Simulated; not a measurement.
# FeBr2, PBE: a self-consistent calculation at fixed positions

Program: an electronic-structure code (development build), plane waves with its own PAW datasets. The cell matches entry 9009102 of the Crystallography Open Database, at 1.029 times its volume per atom.

## Input

Lengths are in Å, energies in eV and positions fractional. Keys for the starting density, mixing and convergence are left out.

```yaml
crystal:
  lattice:
    - [3.775667, 0.0, 0.0]
    - [-1.887834, 3.269829, 0.0]
    - [0.0, 0.0, 6.228841]
  atoms:
    - { symbol: Fe, position: [0.0, 0.0, 0.0] }
    - { symbol: Br, position: [0.33333, 0.66667, 0.25] }
    - { symbol: Br, position: [0.66667, 0.33333, 0.75] }
kpoints:
  mp_grid: { grid: [6, 6, 3], shift: [0.0, 0.0, 0.5] }
magnetization:
  spin_polarized: false
scf:
  occupations: { method: cold, width: 0.0224 }
  lower_state_search: "off"
hamiltonian:
  pseudopotentials: { kind: paw }
  xc: pbe
basis:
  ecutwfc: 420
```

## Result

- Free energy: -10046.6124 eV per cell, -3348.8708 eV per atom (its zero depends on the PAW datasets)
- Energy extrapolated to zero smearing: -10046.6124 eV per cell
- Valence electrons: 30
- k-points at the start of the run: 17
- Spin: not polarised

Electrons near each atom are the smooth valence density's integral over a sphere (radii in Å: Fe 1.40, Br 1.40). The spheres may overlap, only waves up to 11 Å⁻¹ are summed, and the values aren't ionic charges.

| Atom | Electrons |
|---|---|
| Fe 1 | 15.13 |
| Br 2 | 6.00 |
| Br 3 | 6.00 |

Long-wave Fourier components of the smooth valence density, as its integral over the cell times exp(-iG·r), in electrons:

| h k l | d, Å | Re | Im |
|---|---|---|---|
| 0 0 1 | 6.229 | 14.6 | 0.00 |
| 0 1 0 | 3.270 | 8.65 | 0.00 |
| 1 0 0 | 3.270 | 8.65 | 0.00 |
| 1 -1 0 | 3.270 | 8.65 | 0.00 |
| 0 0 2 | 3.114 | 5.61 | 0.00 |
| 0 1 1 | 2.895 | 15.7 | 0.00 |
| 0 1 -1 | 2.895 | 6.58 | 0.00 |
| 1 0 1 | 2.895 | 6.58 | 0.00 |
| 1 0 -1 | 2.895 | 15.7 | 0.00 |
| 1 -1 1 | 2.895 | 15.7 | 0.00 |
| 1 -1 -1 | 2.895 | 6.58 | 0.00 |
| 0 1 2 | 2.255 | 10.7 | 0.00 |
| 0 1 -2 | 2.255 | 10.7 | 0.00 |
| 1 0 2 | 2.255 | 10.7 | 0.00 |

This state isn't known to be the ground state.
